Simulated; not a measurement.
# Ga8Sc3Tm, r2SCAN: a self-consistent calculation at fixed positions

Program: an electronic-structure code (development build), plane waves with its own PAW datasets. The cell is a crystal's, with a point defect. It was generated, and needn't be a real material.

## Input

Lengths are in Å, energies in eV and positions fractional. Keys for the starting density, mixing and convergence are left out.

```yaml
crystal:
  lattice:
    - [-0.0049, 8.251966, -0.002768]
    - [6.687428, -2.06697, 0.004937]
    - [-0.002706, 0.001433, -4.265634]
  atoms:
    - { symbol: Ga, position: [0.093556, 0.430957, 0.490759] }
    - { symbol: Ga, position: [0.606157, 0.409528, 0.564079] }
    - { symbol: Ga, position: [0.420303, 0.624121, 0.537841] }
    - { symbol: Ga, position: [0.892513, 0.574936, 0.508588] }
    - { symbol: Sc, position: [0.18622, 0.735797, 0.963061] }
    - { symbol: Sc, position: [0.66493, 0.720784, 0.042993] }
    - { symbol: Sc, position: [0.312961, 0.263492, 0.980061] }
    - { symbol: Tm, position: [0.823666, 0.268422, 0.038133] }
    - { symbol: Ga, position: [0.251762, 0.02561, 0.521446] }
    - { symbol: Ga, position: [0.762771, 0.999224, 0.50241] }
    - { symbol: Ga, position: [0.97521, 0.979953, 0.963792] }
    - { symbol: Ga, position: [0.509672, 0.003994, 0.024413] }
kpoints:
  mp_grid: { grid: [3, 3, 4], shift: [0.5, 0.5, 0.5] }
magnetization:
  spin_polarized: false
scf:
  occupations: { method: fermi_dirac, width: 0.0758 }
  lower_state_search: standard
hamiltonian:
  pseudopotentials: { kind: paw }
  xc: r2scan
basis:
  ecutwfc: 500
```

## Result

- Free energy: -49669.4922 eV per cell, -4139.1243 eV per atom (its zero depends on the PAW datasets)
- Energy extrapolated to zero smearing: -49669.3485 eV per cell
- Valence electrons: 160
- k-points at the start of the run: 18
- Spin: not polarised

Electrons near each atom are the smooth valence density's integral over a sphere (radii in Å: Ga 1.40, Sc 1.40, Tm 1.40). The spheres may overlap, only waves up to 11 Å⁻¹ are summed, and the values aren't ionic charges.

| Atom | Electrons |
|---|---|
| Ga 1 | 12.27 |
| Ga 2 | 12.20 |
| Ga 3 | 12.09 |
| Ga 4 | 12.36 |
| Sc 5 | 9.49 |
| Sc 6 | 9.56 |
| Sc 7 | 9.49 |
| Tm 8 | 21.10 |
| Ga 9 | 12.05 |
| Ga 10 | 12.08 |
| Ga 11 | 12.11 |
| Ga 12 | 12.09 |

Long-wave Fourier components of the smooth valence density, as its integral over the cell times exp(-iG·r), in electrons:

| h k l | d, Å | Re | Im |
|---|---|---|---|
| 1 0 0 | 7.883 | 4.67 | 14.6 |
| 0 1 0 | 6.686 | 1.63 | -9.68 |
| 1 -1 0 | 6.059 | -11.6 | 4.84 |
| 1 1 0 | 4.486 | 8.03 | -8.65 |
| 0 0 1 | 4.266 | -0.08 | 5.31 |
| 2 -1 0 | 3.944 | -20.6 | -6.44 |
| 2 0 0 | 3.941 | -11.5 | 10.6 |
| 1 0 1 | 3.752 | 9.60 | 6.34 |
| 1 0 -1 | 3.751 | -4.27 | 10.4 |
| 0 1 -1 | 3.598 | 31.0 | -7.53 |
| 0 1 1 | 3.594 | 24.9 | -11.8 |
| 1 -1 1 | 3.490 | -1.64 | 11.4 |
| 1 -1 -1 | 3.486 | -14.4 | -3.07 |
| 1 -2 0 | 3.469 | 8.74 | -9.28 |

This state isn't known to be the ground state.
